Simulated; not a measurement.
# Ge4Ba4Pt4, LDA: a self-consistent calculation at fixed positions

Program: an electronic-structure code (development build), plane waves with its own PAW datasets. The cell is strained, with displaced atoms. It was generated, and needn't be a real material.

## Input

Lengths are in Å, energies in eV and positions fractional. Keys for the starting density, mixing and convergence are left out.

```yaml
crystal:
  lattice:
    - [6.325955, 0.023463, 0.335797]
    - [0.023463, 6.65159, -0.041489]
    - [0.335797, -0.041489, 6.63608]
  atoms:
    - { symbol: Ge, position: [0.840071, 0.849518, 0.843675] }
    - { symbol: Ge, position: [0.637489, 0.154793, 0.347932] }
    - { symbol: Ge, position: [0.353015, 0.671381, 0.162309] }
    - { symbol: Ge, position: [0.144693, 0.336287, 0.676858] }
    - { symbol: Ba, position: [0.133412, 0.141171, 0.132849] }
    - { symbol: Ba, position: [0.365703, 0.875421, 0.647705] }
    - { symbol: Ba, position: [0.651475, 0.354379, 0.852127] }
    - { symbol: Ba, position: [0.858913, 0.641299, 0.334633] }
    - { symbol: Pt, position: [0.420522, 0.410591, 0.418069] }
    - { symbol: Pt, position: [0.09255, 0.577041, 0.908622] }
    - { symbol: Pt, position: [0.907973, 0.094301, 0.559508] }
    - { symbol: Pt, position: [0.592901, 0.910457, 0.106455] }
kpoints:
  mp_grid: { grid: [3, 3, 3], shift: [0.5, 0.5, 0.5] }
magnetization:
  spin_polarized: false
scf:
  occupations: { method: fermi_dirac }
  lower_state_search: "off"
hamiltonian:
  pseudopotentials: { kind: paw }
  xc: lda
basis:
  ecutwfc: 420
```

## Result

- Free energy: -88970.6921 eV per cell, -7414.2243 eV per atom (its zero depends on the PAW datasets)
- Energy extrapolated to zero smearing: -88970.6451 eV per cell
- Valence electrons: 168
- k-points at the start of the run: 14
- Spin: not polarised

Electrons near each atom are the smooth valence density's integral over a sphere (radii in Å: Ge 1.40, Ba 1.40, Pt 1.40). The spheres may overlap, only waves up to 11 Å⁻¹ are summed, and the values aren't ionic charges.

| Atom | Electrons |
|---|---|
| Ge 1 | 13.38 |
| Ge 2 | 13.77 |
| Ge 3 | 13.42 |
| Ge 4 | 13.62 |
| Ba 5 | 7.45 |
| Ba 6 | 7.44 |
| Ba 7 | 7.45 |
| Ba 8 | 7.48 |
| Pt 9 | 17.30 |
| Pt 10 | 17.31 |
| Pt 11 | 17.23 |
| Pt 12 | 17.46 |

Long-wave Fourier components of the smooth valence density, as its integral over the cell times exp(-iG·r), in electrons:

| h k l | d, Å | Re | Im |
|---|---|---|---|
| 0 1 0 | 6.651 | 1.87 | -2.06 |
| 0 0 1 | 6.609 | -0.88 | -2.58 |
| 1 0 0 | 6.301 | -1.48 | 2.07 |
| 1 0 1 | 4.816 | 5.37 | 34.7 |
| 0 1 -1 | 4.719 | -5.53 | 39.5 |
| 0 1 1 | 4.657 | 1.07 | 32.2 |
| 1 1 0 | 4.593 | -1.82 | 32.2 |
| 1 -1 0 | 4.556 | -1.45 | 36.2 |
| 1 0 -1 | 4.341 | -0.14 | -37.8 |
| 1 -1 1 | 3.907 | -18.7 | 8.88 |
| 1 1 1 | 3.895 | -22.2 | -10.4 |
| 1 1 -1 | 3.659 | -21.5 | 8.44 |
| 1 -1 -1 | 3.612 | -17.3 | -6.14 |
| 0 2 0 | 3.325 | 1.39 | 1.40 |

This state isn't known to be the ground state.
